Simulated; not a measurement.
# NSbCa3, PBE: a self-consistent calculation at fixed positions

Program: an electronic-structure code (development build), plane waves with its own PAW datasets. The cell is a crystal's, with a point defect. It was generated, and needn't be a real material.

## Input

Lengths are in Å, energies in eV and positions fractional. Keys for the starting density, mixing and convergence are left out.

```yaml
crystal:
  lattice:
    - [4.728948, -0.084635, 0.023497]
    - [-0.084635, 4.775577, -0.049326]
    - [0.023497, -0.049326, 4.767269]
  atoms:
    - { symbol: "N", position: [0.535666, 0.479643, 0.462088] }
    - { symbol: Sb, position: [0.003305, 0.994423, 0.040798] }
    - { symbol: Ca, position: [0.028568, 0.516197, 0.503665] }
    - { symbol: Ca, position: [0.490183, 0.058908, 0.454814] }
    - { symbol: Ca, position: [0.542169, 0.527756, 0.907552] }
kpoints:
  mp_grid: { grid: [4, 4, 4], shift: [0.0, 0.5, 0.0] }
magnetization:
  spin_polarized: false
scf:
  occupations: { method: fermi_dirac }
hamiltonian:
  pseudopotentials: { kind: paw }
  xc: pbe
basis:
  ecutwfc: 420
```

## Result

- Free energy: -12323.1217 eV per cell, -2464.6243 eV per atom (its zero depends on the PAW datasets)
- Energy extrapolated to zero smearing: -12323.1215 eV per cell
- Valence electrons: 50
- k-points at the start of the run: 32
- Spin: not polarised

Electrons near each atom are the smooth valence density's integral over a sphere (radii in Å: N 1.02, Sb 1.40, Ca 1.40). The spheres may overlap, only waves up to 11 Å⁻¹ are summed, and the values aren't ionic charges.

| Atom | Electrons |
|---|---|
| N 1 | 4.89 |
| Sb 2 | 13.26 |
| Ca 3 | 8.63 |
| Ca 4 | 8.86 |
| Ca 5 | 8.72 |

Long-wave Fourier components of the smooth valence density, as its integral over the cell times exp(-iG·r), in electrons:

| h k l | d, Å | Re | Im |
|---|---|---|---|
| 0 1 0 | 4.772 | -0.49 | -0.82 |
| 0 0 1 | 4.766 | -1.39 | -1.95 |
| 1 0 0 | 4.726 | 0.04 | 0.95 |
| 1 -1 0 | 3.420 | 8.00 | -4.64 |
| 0 1 -1 | 3.408 | 10.1 | 10.0 |
| 1 0 1 | 3.372 | 7.32 | -1.21 |
| 1 0 -1 | 3.341 | 8.90 | 4.71 |
| 0 1 1 | 3.339 | 7.47 | -3.39 |
| 1 1 0 | 3.300 | 7.36 | 0.71 |
| 1 -1 1 | 2.807 | 18.7 | 3.32 |
| 1 -1 -1 | 2.751 | 19.8 | 0.68 |
| 1 1 -1 | 2.723 | 16.8 | -5.41 |
| 1 1 1 | 2.704 | 19.8 | -3.32 |
| 0 2 0 | 2.386 | 21.8 | -4.21 |

This state isn't known to be the ground state.
